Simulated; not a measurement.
# Rh2Si2Dy, PBEsol: a self-consistent calculation at fixed positions

Program: an electronic-structure code (development build), plane waves with its own PAW datasets. The cell matches entry 1541023 of the Crystallography Open Database, at 1.030 times its volume per atom.

## Input

Lengths are in Å, energies in eV and positions fractional. Keys for the starting density, mixing and convergence are left out.

```yaml
crystal:
  lattice:
    - [-2.03125816, 2.03125816, 5.01602587]
    - [2.03125816, -2.03125816, 5.01602587]
    - [2.03125816, 2.03125816, -5.01602587]
  atoms:
    - { symbol: Rh, position: [0.75, 0.25, 0.5], spin: 1, spin_axis: [-0.35141, 0.35141, 0.86777] }
    - { symbol: Rh, position: [0.25, 0.75, 0.5], spin: 1, spin_axis: [-0.35141, 0.35141, 0.86777] }
    - { symbol: Si, position: [0.375, 0.375, 0.0] }
    - { symbol: Si, position: [0.625, 0.625, 0.0] }
    - { symbol: Dy, position: [0.0, 0.0, 0.0], spin: 5, spin_axis: [-0.35141, 0.35141, 0.86777] }
kpoints:
  mp_grid: { grid: [5, 5, 6], shift: [0.5, 0.5, 0.5] }
magnetization:
  noncollinear: true
  spin_orbit: false
scf:
  occupations: { method: fermi_dirac }
hamiltonian:
  pseudopotentials: { kind: paw }
  xc: pbesol
basis:
  ecutwfc: 420
```

## Result

- Free energy: -24422.5700 eV per cell, -4884.5140 eV per atom (its zero depends on the PAW datasets)
- Energy extrapolated to zero smearing: -24422.4655 eV per cell
- Valence electrons: 62
- k-points at the start of the run: 45
- Spin: spinor wavefunctions
- Total spin moment of the cell: about (-1.7, 1.7, 4.1) μB

Electrons near each atom are the smooth valence density's integral over a sphere (radii in Å: Rh 1.40, Si 1.40, Dy 1.40). The spheres may overlap, only waves up to 11 Å⁻¹ are summed, and the values aren't ionic charges. The spin moments are the program's own, under a smooth weight round each atom that overlaps its neighbours', so an atom can show some of a neighbour's spin and they needn't add up to the total.

| Atom | Electrons | Spin moment (x, y, z), μB |
|---|---|---|
| Rh 1 | 16.58 | 0.00, 0.00, 0.01 |
| Rh 2 | 16.58 | 0.00, 0.00, 0.01 |
| Si 3 | 3.87 | 0.00, 0.00, 0.00 |
| Si 4 | 3.87 | 0.00, 0.00, 0.00 |
| Dy 5 | 17.79 | -1.60, 1.60, 3.95 |

Long-wave Fourier components of the smooth valence density, as its integral over the cell times exp(-iG·r), in electrons:

| h k l | d, Å | Re | Im |
|---|---|---|---|
| 1 1 -1 | 5.016 | -12.1 | 0.00 |
| 0 1 0 | 3.765 | 12.0 | 0.00 |
| 0 1 -1 | 3.765 | 12.0 | 0.00 |
| 1 0 0 | 3.765 | 12.0 | 0.00 |
| 1 0 -1 | 3.765 | 12.0 | 0.00 |
| 0 0 1 | 2.873 | -6.62 | 0.00 |
| 1 -1 0 | 2.873 | -6.62 | 0.00 |
| 1 2 -2 | 2.582 | 12.0 | 0.00 |
| 1 2 -1 | 2.582 | 12.0 | 0.00 |
| 2 1 -2 | 2.582 | 12.0 | 0.00 |
| 2 1 -1 | 2.582 | 12.0 | 0.00 |
| 2 2 -2 | 2.508 | 27.6 | 0.00 |
| 0 2 -1 | 2.493 | 28.6 | 0.00 |
| 1 1 0 | 2.493 | 28.6 | 0.00 |

A later search on this cell and these settings reached a state 1.7 meV per atom lower, so the state above isn't the ground state. An open f shell has many self-consistent states, and a run often ends in a higher one.
